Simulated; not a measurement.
# HBr, r2SCAN: a self-consistent calculation at fixed positions

Program: an electronic-structure code (development build), plane waves with its own PAW datasets. The cell is a crystal's, with a point defect. It was generated, and needn't be a real material.

## Input

Lengths are in Å, energies in eV and positions fractional. Keys for the starting density, mixing and convergence are left out.

```yaml
crystal:
  lattice:
    - [-0.011949, 2.926945, 2.920479]
    - [2.970975, -0.052095, 2.960625]
    - [2.878251, 2.874368, 0.040628]
  atoms:
    - { symbol: H, position: [0.980975, 0.978705, 0.004301] }
    - { symbol: Br, position: [0.497484, 0.437898, 0.522019] }
kpoints:
  mp_grid: { grid: [5, 5, 5], shift: [0.5, 0.5, 0.5] }
magnetization:
  spin_polarized: false
scf:
  occupations: { method: fermi_dirac, width: 0.0432 }
  lower_state_search: "off"
hamiltonian:
  pseudopotentials: { kind: paw }
  xc: r2scan
basis:
  ecutwfc: 500
```

## Result

- Free energy: -2806.1150 eV per cell, -1403.0575 eV per atom (its zero depends on the PAW datasets)
- Energy extrapolated to zero smearing: -2806.1134 eV per cell
- Valence electrons: 8
- k-points at the start of the run: 63
- Spin: not polarised

Electrons near each atom are the smooth valence density's integral over a sphere (radii in Å: H 0.66, Br 1.40). The spheres may overlap, only waves up to 11 Å⁻¹ are summed, and the values aren't ionic charges.

| Atom | Electrons |
|---|---|
| H 1 | 0.31 |
| Br 2 | 5.79 |

Long-wave Fourier components of the smooth valence density, as its integral over the cell times exp(-iG·r), in electrons:

| h k l | d, Å | Re | Im |
|---|---|---|---|
| 0 1 0 | 3.449 | -2.73 | -1.30 |
| 1 0 0 | 3.387 | -2.92 | 0.02 |
| 1 1 1 | 3.369 | -2.79 | -0.79 |
| 0 0 1 | 3.307 | -2.78 | 0.46 |
| 0 1 1 | 2.928 | 2.97 | 0.69 |
| 1 0 1 | 2.925 | 3.04 | -0.27 |
| 1 1 0 | 2.919 | 2.82 | 1.13 |
| 1 -1 0 | 2.108 | 1.15 | -0.34 |
| 1 2 1 | 2.097 | 0.98 | 0.66 |
| 2 1 1 | 2.067 | 1.08 | 0.33 |
| 0 1 -1 | 2.066 | 1.00 | 0.47 |
| 1 0 -1 | 2.039 | 1.04 | 0.16 |
| 1 1 2 | 2.034 | 1.03 | 0.15 |
| 0 2 1 | 1.796 | -0.11 | -0.18 |

This state isn't known to be the ground state.
